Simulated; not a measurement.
# Cu2O4Rb2, PBE +U: a self-consistent calculation at fixed positions

Program: an electronic-structure code (development build), plane waves with its own PAW datasets. The cell matches entry 1527506 of the Crystallography Open Database, at 1.009 times its volume per atom.

## Input

Lengths are in Å, energies in eV and positions fractional. Keys for the starting density, mixing and convergence are left out.

```yaml
crystal:
  lattice:
    - [2.39679334, 6.02708284, 0.0]
    - [2.39679334, -6.02708284, 0.0]
    - [0.0, 0.0, -5.44543425]
  atoms:
    - { symbol: Cu, position: [0.0, 0.0, 0.75], spin: 1.0 }
    - { symbol: Cu, position: [0.0, 0.0, 0.25], spin: 1.0 }
    - { symbol: O, position: [0.104, 0.896, 0.0], spin: 0.0 }
    - { symbol: O, position: [0.896, 0.104, 0.5], spin: 0.0 }
    - { symbol: O, position: [0.896, 0.104, 0.0], spin: 0.0 }
    - { symbol: O, position: [0.104, 0.896, 0.5], spin: 0.0 }
    - { symbol: Rb, position: [0.308, 0.692, 0.75], spin: 0.0 }
    - { symbol: Rb, position: [0.692, 0.308, 0.25], spin: 0.0 }
kpoints:
  mp_grid: { grid: [4, 4, 4], shift: [0.0, 0.0, 0.5] }
magnetization:
  spin_polarized: true
scf:
  occupations: { method: fermi_dirac }
hamiltonian:
  pseudopotentials: { kind: paw }
  xc: pbe
  hubbard:
    projectors: all-electron-ortho-atomic
    sites: [{ species: Cu, l: d, u_eff: 1.26 }]
total_charge: -2
basis:
  ecutwfc: 420
```

## Result

- Free energy: -22039.4961 eV per cell, -2754.9370 eV per atom (its zero depends on the PAW datasets)
- Energy extrapolated to zero smearing: -22039.4656 eV per cell
- Valence electrons: 82
- k-points at the start of the run: 14
- Spin: collinear
- Total spin moment of the cell: about 1.8 μB

Electrons near each atom are the smooth valence density's integral over a sphere (radii in Å: Cu 1.40, O 0.95, Rb 1.40). The spheres may overlap, only waves up to 11 Å⁻¹ are summed, and the values aren't ionic charges. The spin moments are the program's own, from other spheres that don't overlap.

| Atom | Electrons | Spin moment, μB |
|---|---|---|
| Cu 1 | 19.97 | 0.49 |
| Cu 2 | 19.97 | 0.49 |
| O 3 | 5.70 | 0.17 |
| O 4 | 5.70 | 0.17 |
| O 5 | 5.70 | 0.17 |
| O 6 | 5.70 | 0.17 |
| Rb 7 | 7.57 | 0.01 |
| Rb 8 | 7.57 | 0.01 |

Long-wave Fourier components of the smooth valence density, as its integral over the cell times exp(-iG·r), in electrons:

| h k l | d, Å | Re | Im |
|---|---|---|---|
| 1 -1 0 | 6.027 | 30.4 | 0.00 |
| 0 1 0 | 4.454 | 46.1 | 0.00 |
| 1 0 0 | 4.454 | 46.1 | 0.00 |
| 1 -1 1 | 4.040 | -7.58 | 0.00 |
| 1 -1 -1 | 4.040 | 7.58 | 0.00 |
| 0 1 1 | 3.448 | -9.22 | 0.00 |
| 0 1 -1 | 3.448 | 9.22 | 0.00 |
| 1 0 1 | 3.448 | 9.22 | 0.00 |
| 1 0 -1 | 3.448 | -9.22 | 0.00 |
| 1 -2 0 | 3.079 | 29.7 | 0.00 |
| 2 -1 0 | 3.079 | 29.7 | 0.00 |
| 2 -2 0 | 3.014 | 13.9 | 0.00 |
| 0 0 2 | 2.723 | -17.9 | 0.00 |
| 1 -2 1 | 2.680 | -3.30 | 0.00 |

This state isn't known to be the ground state.
